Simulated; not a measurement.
# Ir3Cr3As3, PBE: a self-consistent calculation at fixed positions

Program: an electronic-structure code (development build), plane waves with its own PAW datasets. The cell is a known structure type with other elements put in, then strained and with its atoms displaced. It was generated, and needn't be a real material.

## Input

Lengths are in Å, energies in eV and positions fractional. Keys for the starting density, mixing and convergence are left out.

```yaml
crystal:
  lattice:
    - [6.102012, 0.040157, 0.080153]
    - [-3.016229, 5.391073, -0.080466]
    - [0.047997, -0.027928, 3.684257]
  atoms:
    - { symbol: Ir, position: [0.246687, 0.973429, 0.050917] }
    - { symbol: Ir, position: [0.734746, 0.732495, 0.034809] }
    - { symbol: Ir, position: [0.982384, 0.2004, 0.026238] }
    - { symbol: Cr, position: [0.57647, 0.031167, 0.556005] }
    - { symbol: Cr, position: [0.42193, 0.431691, 0.525121] }
    - { symbol: Cr, position: [0.995113, 0.573829, 0.451108] }
    - { symbol: As, position: [0.00803, 0.033004, 0.522066] }
    - { symbol: As, position: [0.324195, 0.635817, 0.018386] }
    - { symbol: As, position: [0.681567, 0.307172, 0.009966] }
kpoints:
  mp_grid: { grid: [4, 4, 5], shift: [0.0, 0.5, 0.5] }
magnetization:
  spin_polarized: false
scf:
  occupations: { method: fermi_dirac }
  lower_state_search: "off"
hamiltonian:
  pseudopotentials: { kind: paw }
  xc: pbe
basis:
  ecutwfc: 420
```

## Result

- Free energy: -60502.9619 eV per cell, -6722.5513 eV per atom (its zero depends on the PAW datasets)
- Energy extrapolated to zero smearing: -60502.7642 eV per cell
- Valence electrons: 138
- k-points at the start of the run: 40
- Spin: not polarised

Electrons near each atom are the smooth valence density's integral over a sphere (radii in Å: Ir 1.40, Cr 1.40, As 1.40). The spheres may overlap, only waves up to 11 Å⁻¹ are summed, and the values aren't ionic charges.

| Atom | Electrons |
|---|---|
| Ir 1 | 16.51 |
| Ir 2 | 16.46 |
| Ir 3 | 17.07 |
| Cr 4 | 13.72 |
| Cr 5 | 13.56 |
| Cr 6 | 13.50 |
| As 7 | 15.58 |
| As 8 | 14.98 |
| As 9 | 15.08 |

Long-wave Fourier components of the smooth valence density, as its integral over the cell times exp(-iG·r), in electrons:

| h k l | d, Å | Re | Im |
|---|---|---|---|
| 0 1 0 | 5.410 | 6.44 | -4.05 |
| 1 0 0 | 5.344 | 5.35 | 1.33 |
| 1 -1 0 | 5.284 | 3.46 | 2.85 |
| 0 0 1 | 3.683 | 15.1 | -6.58 |
| 1 1 0 | 3.123 | 15.8 | -3.32 |
| 1 -2 0 | 3.087 | 2.06 | -6.72 |
| 0 1 -1 | 3.066 | -4.98 | 0.26 |
| 1 -1 1 | 3.065 | -6.80 | 3.10 |
| 1 0 1 | 3.055 | -4.42 | -4.43 |
| 2 -1 0 | 3.050 | 10.2 | 1.93 |
| 0 1 1 | 3.023 | 3.57 | 7.09 |
| 1 0 -1 | 3.011 | -0.54 | 8.48 |
| 1 -1 -1 | 2.979 | 0.17 | 0.83 |
| 0 2 0 | 2.705 | 11.7 | -15.1 |

This state isn't known to be the ground state.
